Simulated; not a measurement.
# O4Cd2Cl5, r2SCAN: a self-consistent calculation at fixed positions

Program: an electronic-structure code (development build), plane waves with its own PAW datasets. The cell is disordered. It was generated, and needn't be a real material.

## Input

Lengths are in Å, energies in eV and positions fractional. Keys for the starting density, mixing and convergence are left out.

```yaml
crystal:
  lattice:
    - [6.316934, -0.347743, -0.212259]
    - [-0.219042, 6.830574, 0.071059]
    - [-0.18893, -0.45643, 6.749716]
  atoms:
    - { symbol: O, position: [0.275547, 0.886223, 0.46713] }
    - { symbol: Cd, position: [0.569931, 0.312754, 0.504366] }
    - { symbol: Cl, position: [0.348275, 0.107665, 0.939728] }
    - { symbol: Cl, position: [0.750288, 0.699739, 0.822214] }
    - { symbol: Cl, position: [0.287169, 0.543181, 0.840454] }
    - { symbol: O, position: [0.013411, 0.611779, 0.52571] }
    - { symbol: Cl, position: [0.061062, 0.196006, 0.589296] }
    - { symbol: O, position: [0.987713, 0.738408, 0.182329] }
    - { symbol: O, position: [0.28778, 0.547169, 0.245683] }
    - { symbol: Cd, position: [0.870927, 0.26268, 0.043043] }
    - { symbol: Cl, position: [0.590494, 0.856357, 0.211068] }
kpoints:
  mp_grid: { grid: [3, 3, 3], shift: [0.5, 0.5, 0.0] }
magnetization:
  spin_polarized: false
scf:
  occupations: { method: fermi_dirac, width: 0.0161 }
  lower_state_search: "off"
hamiltonian:
  pseudopotentials: { kind: paw }
  xc: r2scan
basis:
  ecutwfc: 500
```

## Result

- Free energy: -24202.8949 eV per cell, -2200.2632 eV per atom (its zero depends on the PAW datasets)
- Energy extrapolated to zero smearing: -24202.8843 eV per cell
- Valence electrons: 99
- k-points at the start of the run: 14
- Spin: not polarised

Electrons near each atom are the smooth valence density's integral over a sphere (radii in Å: O 0.95, Cd 1.40, Cl 1.28). The spheres may overlap, only waves up to 11 Å⁻¹ are summed, and the values aren't ionic charges.

| Atom | Electrons |
|---|---|
| O 1 | 5.08 |
| Cd 2 | 18.21 |
| Cl 3 | 5.98 |
| Cl 4 | 5.90 |
| Cl 5 | 5.89 |
| O 6 | 5.08 |
| Cl 7 | 5.95 |
| O 8 | 5.07 |
| O 9 | 5.12 |
| Cd 10 | 18.19 |
| Cl 11 | 5.86 |

Long-wave Fourier components of the smooth valence density, as its integral over the cell times exp(-iG·r), in electrons:

| h k l | d, Å | Re | Im |
|---|---|---|---|
| 0 1 0 | 6.795 | -11.4 | -17.1 |
| 0 0 1 | 6.744 | -1.36 | -5.14 |
| 1 0 0 | 6.293 | 0.82 | 5.44 |
| 0 1 -1 | 4.941 | -0.16 | 2.38 |
| 1 -1 0 | 4.842 | -14.1 | -5.03 |
| 1 0 -1 | 4.753 | 12.6 | 9.12 |
| 0 1 1 | 4.646 | 9.11 | -2.40 |
| 1 0 1 | 4.463 | 16.7 | 6.39 |
| 1 1 0 | 4.422 | 11.3 | 2.47 |
| 1 -1 -1 | 3.942 | -8.81 | 14.7 |
| 1 -1 1 | 3.925 | 1.16 | 33.7 |
| 1 1 -1 | 3.849 | -9.87 | -9.56 |
| 1 1 1 | 3.563 | -2.83 | -18.9 |
| 0 2 0 | 3.398 | -26.5 | 2.36 |

This state isn't known to be the ground state.
